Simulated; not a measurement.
# Ge6Mo2, PBE: a self-consistent calculation at fixed positions

Program: an electronic-structure code (development build), plane waves with its own PAW datasets. The cell is a known structure type with other elements put in, at an estimated volume. It was generated, and needn't be a real material.

## Input

Lengths are in Å, energies in eV and positions fractional. Keys for the starting density, mixing and convergence are left out.

```yaml
crystal:
  lattice:
    - [5.79664641, 0.0, 0.0]
    - [-2.89832271, 5.02004727, 0.0]
    - [0.0, 0.0, 4.63014488]
  atoms:
    - { symbol: Ge, position: [0.833, 0.666, 0.25] }
    - { symbol: Ge, position: [0.167, 0.833, 0.75] }
    - { symbol: Ge, position: [0.334, 0.167, 0.25] }
    - { symbol: Ge, position: [0.167, 0.334, 0.75] }
    - { symbol: Ge, position: [0.833, 0.167, 0.25] }
    - { symbol: Ge, position: [0.666, 0.833, 0.75] }
    - { symbol: Mo, position: [0.3333, 0.6667, 0.25] }
    - { symbol: Mo, position: [0.6666, 0.3333, 0.75] }
kpoints:
  mp_grid: { grid: [4, 4, 4], shift: [0.0, 0.0, 0.0] }
magnetization:
  spin_polarized: false
scf:
  occupations: { method: fermi_dirac, width: 0.0812 }
  lower_state_search: "off"
hamiltonian:
  pseudopotentials: { kind: paw }
  xc: pbe
basis:
  ecutwfc: 420
```

## Result

- Free energy: -35678.0817 eV per cell, -4459.7602 eV per atom (its zero depends on the PAW datasets)
- Energy extrapolated to zero smearing: -35678.0028 eV per cell
- Valence electrons: 112
- k-points at the start of the run: 21
- Spin: not polarised

Electrons near each atom are the smooth valence density's integral over a sphere (radii in Å: Ge 1.40, Mo 1.40). The spheres may overlap, only waves up to 11 Å⁻¹ are summed, and the values aren't ionic charges.

| Atom | Electrons |
|---|---|
| Ge 1 | 12.91 |
| Ge 2 | 12.91 |
| Ge 3 | 12.91 |
| Ge 4 | 12.91 |
| Ge 5 | 12.91 |
| Ge 6 | 12.91 |
| Mo 7 | 12.53 |
| Mo 8 | 12.53 |

Long-wave Fourier components of the smooth valence density, as its integral over the cell times exp(-iG·r), in electrons:

| h k l | d, Å | Re | Im |
|---|---|---|---|
| 0 1 0 | 5.020 | 0.65 | 0.00 |
| 1 0 0 | 5.020 | 0.65 | 0.00 |
| 1 -1 0 | 5.020 | 0.65 | 0.00 |
| 0 1 1 | 3.404 | -2.90 | 0.00 |
| 0 1 -1 | 3.404 | 2.90 | 0.00 |
| 1 0 1 | 3.404 | 2.90 | 0.00 |
| 1 0 -1 | 3.404 | -2.90 | 0.00 |
| 1 -1 1 | 3.404 | -2.90 | 0.00 |
| 1 -1 -1 | 3.404 | 2.90 | 0.00 |
| 1 -2 0 | 2.898 | -4.03 | 0.00 |
| 1 1 0 | 2.898 | -4.03 | 0.00 |
| 2 -1 0 | 2.898 | -4.03 | 0.01 |
| 0 2 0 | 2.510 | -32.2 | 0.00 |
| 2 0 0 | 2.510 | -32.2 | 0.00 |

This state isn't known to be the ground state.
